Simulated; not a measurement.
# Ga4Sr4Sn4, revPBE: a self-consistent calculation at fixed positions

Program: an electronic-structure code (development build), plane waves with its own PAW datasets. The cell is strained, with displaced atoms. It was generated, and needn't be a real material.

## Input

Lengths are in Å, energies in eV and positions fractional. Keys for the starting density, mixing and convergence are left out.

```yaml
crystal:
  lattice:
    - [4.478645, 0.014147, 0.004502]
    - [-2.227071, 3.882647, 0.009979]
    - [0.01846, 0.057901, 18.581989]
  atoms:
    - { symbol: Ga, position: [0.314426, 0.670195, 0.158294] }
    - { symbol: Ga, position: [0.647627, 0.300486, 0.663378] }
    - { symbol: Ga, position: [0.351836, 0.668257, 0.341724] }
    - { symbol: Ga, position: [0.663048, 0.346986, 0.83934] }
    - { symbol: Sr, position: [0.012585, 0.006273, 0.999574] }
    - { symbol: Sr, position: [0.027023, 0.034783, 0.502048] }
    - { symbol: Sn, position: [0.332726, 0.683442, 0.610382] }
    - { symbol: Sn, position: [0.666575, 0.345058, 0.116199] }
    - { symbol: Sn, position: [0.344688, 0.674377, 0.887007] }
    - { symbol: Sn, position: [0.672614, 0.326772, 0.383265] }
    - { symbol: Sr, position: [0.97719, 0.005751, 0.244329] }
    - { symbol: Sr, position: [0.982598, 0.979833, 0.752741] }
kpoints:
  mp_grid: { grid: [5, 5, 1], shift: [0.0, 0.0, 0.5] }
magnetization:
  spin_polarized: false
scf:
  occupations: { method: fermi_dirac, width: 0.0335 }
  lower_state_search: "off"
hamiltonian:
  pseudopotentials: { kind: paw }
  xc: revpbe
basis:
  ecutwfc: 420
```

## Result

- Free energy: -53470.8686 eV per cell, -4455.9057 eV per atom (its zero depends on the PAW datasets)
- Energy extrapolated to zero smearing: -53470.8654 eV per cell
- Valence electrons: 148
- k-points at the start of the run: 13
- Spin: not polarised

Electrons near each atom are the smooth valence density's integral over a sphere (radii in Å: Ga 1.40, Sr 1.40, Sn 1.40). The spheres may overlap, only waves up to 11 Å⁻¹ are summed, and the values aren't ionic charges.

| Atom | Electrons |
|---|---|
| Ga 1 | 12.08 |
| Ga 2 | 12.02 |
| Ga 3 | 12.03 |
| Ga 4 | 12.05 |
| Sr 5 | 8.03 |
| Sr 6 | 8.03 |
| Sn 7 | 12.37 |
| Sn 8 | 12.40 |
| Sn 9 | 12.38 |
| Sn 10 | 12.38 |
| Sr 11 | 8.15 |
| Sr 12 | 8.16 |

Long-wave Fourier components of the smooth valence density, as its integral over the cell times exp(-iG·r), in electrons:

| h k l | d, Å | Re | Im |
|---|---|---|---|
| 0 0 1 | 18.582 | 0.58 | -0.15 |
| 0 0 2 | 9.291 | -14.1 | -0.25 |
| 0 0 3 | 6.194 | -1.61 | -0.11 |
| 0 0 4 | 4.645 | -42.1 | -0.14 |
| 1 0 0 | 3.892 | -18.2 | -0.11 |
| 0 1 0 | 3.890 | -14.3 | -0.32 |
| 1 -1 0 | 3.871 | -17.4 | 0.27 |
| 1 0 1 | 3.813 | -5.58 | -0.84 |
| 0 1 1 | 3.812 | 4.78 | 3.73 |
| 1 0 -1 | 3.806 | 7.91 | 2.06 |
| 0 1 -1 | 3.802 | -8.84 | -0.16 |
| 1 -1 -1 | 3.791 | -7.07 | -2.21 |
| 1 -1 1 | 3.788 | 10.7 | -1.72 |
| 0 0 5 | 3.716 | 0.98 | 3.86 |

This state isn't known to be the ground state.
